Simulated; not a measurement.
# Ge2Mn2Yb, LDA: a self-consistent calculation at fixed positions

Program: an electronic-structure code (development build), plane waves with its own PAW datasets. The cell is strained, with displaced atoms. It was generated, and needn't be a real material.

## Input

Lengths are in Å, energies in eV and positions fractional. Keys for the starting density, mixing and convergence are left out.

```yaml
crystal:
  lattice:
    - [-0.05845, 4.035217, -0.027721]
    - [4.103593, -0.05845, 0.071644]
    - [1.925638, 2.02589, -5.436881]
  atoms:
    - { symbol: Ge, position: [0.377324, 0.387417, 0.221318] }
    - { symbol: Ge, position: [0.619255, 0.615418, 0.774549] }
    - { symbol: Mn, position: [0.756093, 0.252541, 0.49116] }
    - { symbol: Mn, position: [0.240895, 0.737687, 0.498303] }
    - { symbol: Yb, position: [0.007307, 0.009855, 0.988747] }
kpoints:
  mp_grid: { grid: [5, 5, 4], shift: [0.0, 0.0, 0.0] }
magnetization:
  spin_polarized: false
scf:
  occupations: { method: fermi_dirac }
  lower_state_search: "off"
hamiltonian:
  pseudopotentials: { kind: paw }
  xc: lda
basis:
  ecutwfc: 420
```

## Result

- Free energy: -29675.0619 eV per cell, -5935.0124 eV per atom (its zero depends on the PAW datasets)
- Energy extrapolated to zero smearing: -29674.8760 eV per cell
- Valence electrons: 82
- k-points at the start of the run: 51
- Spin: not polarised

Electrons near each atom are the smooth valence density's integral over a sphere (radii in Å: Ge 1.40, Mn 1.40, Yb 1.40). The spheres may overlap, only waves up to 11 Å⁻¹ are summed, and the values aren't ionic charges.

| Atom | Electrons |
|---|---|
| Ge 1 | 13.25 |
| Ge 2 | 13.23 |
| Mn 3 | 14.48 |
| Mn 4 | 14.48 |
| Yb 5 | 22.08 |

Long-wave Fourier components of the smooth valence density, as its integral over the cell times exp(-iG·r), in electrons:

| h k l | d, Å | Re | Im |
|---|---|---|---|
| 0 0 1 | 5.456 | -1.65 | 0.65 |
| 0 1 0 | 3.883 | 0.94 | -1.05 |
| 1 0 1 | 3.800 | 0.48 | 0.02 |
| 0 1 1 | 3.795 | 2.24 | 0.13 |
| 1 0 0 | 3.768 | 3.84 | -1.01 |
| 1 -1 0 | 2.917 | 14.8 | 1.07 |
| 1 1 1 | 2.836 | 14.6 | -1.79 |
| 0 1 -1 | 2.769 | 26.5 | -2.29 |
| 0 0 2 | 2.728 | 17.3 | 3.02 |
| 1 0 2 | 2.719 | 23.8 | 1.78 |
| 1 0 -1 | 2.684 | 23.9 | -1.77 |
| 0 1 2 | 2.675 | 24.1 | 1.35 |
| 1 -1 1 | 2.610 | 37.6 | 1.64 |
| 1 -1 -1 | 2.537 | 35.2 | -1.79 |

This state isn't known to be the ground state.
